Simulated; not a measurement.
# Ho2B4C4, PBE: a self-consistent calculation at fixed positions

Program: an electronic-structure code (development build), plane waves with its own PAW datasets. The cell is strained, with displaced atoms. It was generated, and needn't be a real material.

## Input

Lengths are in Å, energies in eV and positions fractional. Keys for the starting density, mixing and convergence are left out.

```yaml
crystal:
  lattice:
    - [5.435402, -0.066335, 0.035909]
    - [-0.066335, 5.548915, -0.015421]
    - [0.023773, -0.010209, 3.671966]
  atoms:
    - { symbol: Ho, position: [0.021942, 0.002633, 0.047882] }
    - { symbol: Ho, position: [0.491244, 0.502871, 0.020506] }
    - { symbol: B, position: [0.35449, 0.85774, 0.487652] }
    - { symbol: B, position: [0.140092, 0.38622, 0.512979] }
    - { symbol: B, position: [0.606969, 0.145273, 0.476269] }
    - { symbol: B, position: [0.856324, 0.635779, 0.502813] }
    - { symbol: C, position: [0.157527, 0.652219, 0.490452] }
    - { symbol: C, position: [0.321414, 0.160655, 0.469941] }
    - { symbol: C, position: [0.832526, 0.347498, 0.499354] }
    - { symbol: C, position: [0.659119, 0.853632, 0.486472] }
kpoints:
  mp_grid: { grid: [4, 3, 5], shift: [0.0, 0.5, 0.0] }
magnetization:
  spin_polarized: false
scf:
  occupations: { method: fermi_dirac }
  lower_state_search: "off"
hamiltonian:
  pseudopotentials: { kind: paw }
  xc: pbe
basis:
  ecutwfc: 420
```

## Result

- Free energy: -24264.4629 eV per cell, -2426.4463 eV per atom (its zero depends on the PAW datasets)
- Energy extrapolated to zero smearing: -24263.8015 eV per cell
- Valence electrons: 70
- k-points at the start of the run: 31
- Spin: not polarised

Electrons near each atom are the smooth valence density's integral over a sphere (radii in Å: Ho 1.40, B 1.15, C 1.06). The spheres may overlap, only waves up to 11 Å⁻¹ are summed, and the values aren't ionic charges.

| Atom | Electrons |
|---|---|
| Ho 1 | 19.01 |
| Ho 2 | 19.01 |
| B 3 | 3.57 |
| B 4 | 3.73 |
| B 5 | 3.56 |
| B 6 | 3.54 |
| C 7 | 4.36 |
| C 8 | 4.21 |
| C 9 | 4.10 |
| C 10 | 4.08 |

Long-wave Fourier components of the smooth valence density, as its integral over the cell times exp(-iG·r), in electrons:

| h k l | d, Å | Re | Im |
|---|---|---|---|
| 0 1 0 | 5.548 | -0.47 | 0.05 |
| 1 0 0 | 5.434 | -0.22 | -3.89 |
| 1 -1 0 | 3.930 | 24.9 | -1.11 |
| 1 1 0 | 3.836 | 24.4 | -1.61 |
| 0 0 1 | 3.672 | 11.4 | -7.79 |
| 0 1 -1 | 3.069 | 0.00 | 2.91 |
| 1 0 1 | 3.061 | -1.59 | -4.02 |
| 0 1 1 | 3.054 | -0.35 | -2.91 |
| 1 0 -1 | 3.024 | 0.27 | -0.52 |
| 0 2 0 | 2.774 | 21.9 | -0.74 |
| 2 0 0 | 2.717 | 19.8 | -2.51 |
| 1 -1 1 | 2.701 | 28.2 | -5.58 |
| 1 -1 -1 | 2.665 | 29.1 | 4.81 |
| 1 1 1 | 2.660 | 28.1 | -6.38 |

This state isn't known to be the ground state.
